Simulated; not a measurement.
# Sb2Ni2Sm, PBE: a self-consistent calculation at fixed positions

Program: an electronic-structure code (development build), plane waves with its own PAW datasets. The cell is strained, with displaced atoms. It was generated, and needn't be a real material.

## Input

Lengths are in Å, energies in eV and positions fractional. Keys for the starting density, mixing and convergence are left out.

```yaml
crystal:
  lattice:
    - [0.078752, 4.149737, -0.021159]
    - [4.227224, 0.078752, 0.053513]
    - [2.091399, 2.138597, -4.779339]
  atoms:
    - { symbol: Sb, position: [0.379438, 0.379513, 0.232535] }
    - { symbol: Sb, position: [0.600817, 0.616402, 0.750149] }
    - { symbol: Ni, position: [0.746957, 0.240899, 0.499791] }
    - { symbol: Ni, position: [0.249501, 0.767503, 0.492953] }
    - { symbol: Sm, position: [0.027357, 0.007332, 0.001506] }
kpoints:
  mp_grid: { grid: [5, 5, 4], shift: [0.0, 0.0, 0.0] }
magnetization:
  spin_polarized: false
scf:
  occupations: { method: fermi_dirac }
  lower_state_search: "off"
hamiltonian:
  pseudopotentials: { kind: paw }
  xc: pbe
basis:
  ecutwfc: 420
```

## Result

- Free energy: -32888.9061 eV per cell, -6577.7812 eV per atom (its zero depends on the PAW datasets)
- Energy extrapolated to zero smearing: -32888.5087 eV per cell
- Valence electrons: 82
- k-points at the start of the run: 51
- Spin: not polarised

Electrons near each atom are the smooth valence density's integral over a sphere (radii in Å: Sb 1.40, Ni 1.38, Sm 1.40). The spheres may overlap, only waves up to 11 Å⁻¹ are summed, and the values aren't ionic charges.

| Atom | Electrons |
|---|---|
| Sb 1 | 13.80 |
| Sb 2 | 13.82 |
| Ni 3 | 18.07 |
| Ni 4 | 18.08 |
| Sm 5 | 13.87 |

Long-wave Fourier components of the smooth valence density, as its integral over the cell times exp(-iG·r), in electrons:

| h k l | d, Å | Re | Im |
|---|---|---|---|
| 0 0 1 | 4.794 | -18.5 | -0.78 |
| 0 1 0 | 3.903 | -2.41 | -0.77 |
| 0 1 1 | 3.829 | -6.37 | -1.61 |
| 1 0 1 | 3.822 | -4.26 | -3.64 |
| 1 0 0 | 3.792 | -5.94 | -2.85 |
| 1 1 1 | 3.017 | -1.24 | 0.12 |
| 1 -1 0 | 2.905 | -1.32 | -1.22 |
| 0 1 -1 | 2.581 | 14.6 | -0.55 |
| 1 1 0 | 2.566 | 34.2 | -1.82 |
| 1 0 2 | 2.545 | 18.4 | 0.47 |
| 1 1 2 | 2.541 | 31.6 | -1.01 |
| 1 0 -1 | 2.518 | 16.8 | -1.10 |
| 0 1 2 | 2.518 | 17.9 | 0.76 |
| 1 -1 1 | 2.513 | 31.7 | 0.54 |

This state isn't known to be the ground state.
